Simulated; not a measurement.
# O2AgMn, a composed functional: a self-consistent calculation at fixed positions

Program: an electronic-structure code (development build), plane waves with its own PAW datasets. The cell is a known structure type with other elements put in, at an estimated volume. It was generated, and needn't be a real material.

## Input

Lengths are in Å, energies in eV and positions fractional. Keys for the starting density, mixing and convergence are left out.

```yaml
crystal:
  lattice:
    - [1.478462, 2.560771, 0.0]
    - [-1.478462, 2.560771, 0.0]
    - [0.0, -1.707177, 6.105889]
  atoms:
    - { symbol: O, position: [0.125, 0.125, 0.375] }
    - { symbol: O, position: [0.875, 0.875, 0.625] }
    - { symbol: Ag, position: [0.0, 0.0, 0.0] }
    - { symbol: Mn, position: [0.5, 0.5, 0.5], spin: 4.5 }
kpoints:
  mp_grid: { grid: [7, 7, 3], shift: [0, 0, 0] }
magnetization:
  spin_polarized: true
scf:
  occupations: { method: gaussian, width: 0.2734 }
hamiltonian:
  pseudopotentials: { kind: paw }
  xc:
    exchange: pbe
    correlation: pbe
    exx: { coeff: 0.284, omega: 0.134 }
basis:
  ecutwfc: 420
```

## Result

- Free energy: -12624.8704 eV per cell, -3156.2176 eV per atom (its zero depends on the PAW datasets)
- Energy extrapolated to zero smearing: -12624.8632 eV per cell
- Valence electrons: 46
- k-points at the start of the run: 44
- Spin: collinear
- Total spin moment of the cell: about 4.0 μB

Electrons near each atom are the smooth valence density's integral over a sphere (radii in Å: O 0.95, Ag 1.40, Mn 1.40). The spheres may overlap, only waves up to 11 Å⁻¹ are summed, and the values aren't ionic charges. The spin moments are the program's own, from other spheres that don't overlap.

| Atom | Electrons | Spin moment, μB |
|---|---|---|
| O 1 | 5.87 | 0.03 |
| O 2 | 5.87 | 0.03 |
| Ag 3 | 18.01 | 0.08 |
| Mn 4 | 16.20 | 3.10 |

Long-wave Fourier components of the smooth valence density, as its integral over the cell times exp(-iG·r), in electrons:

| h k l | d, Å | Re | Im |
|---|---|---|---|
| 0 0 1 | 6.106 | -4.31 | 0.00 |
| 0 0 2 | 3.053 | 23.2 | 0.00 |
| 1 0 0 | 2.536 | 7.51 | 0.00 |
| 0 1 0 | 2.536 | 7.51 | 0.00 |
| 1 1 -1 | 2.536 | 7.53 | 0.00 |
| 1 0 -1 | 2.466 | 19.7 | 0.00 |
| 1 1 0 | 2.466 | 19.7 | 0.00 |
| 0 1 -1 | 2.466 | 19.7 | 0.00 |
| 0 1 1 | 2.235 | 10.9 | 0.00 |
| 1 0 1 | 2.235 | 10.9 | 0.00 |
| 1 1 -2 | 2.235 | 11.0 | 0.00 |
| 0 1 -2 | 2.099 | -3.48 | 0.00 |
| 1 0 -2 | 2.099 | -3.48 | 0.00 |
| 1 1 1 | 2.099 | -3.41 | 0.00 |

This state isn't known to be the ground state.
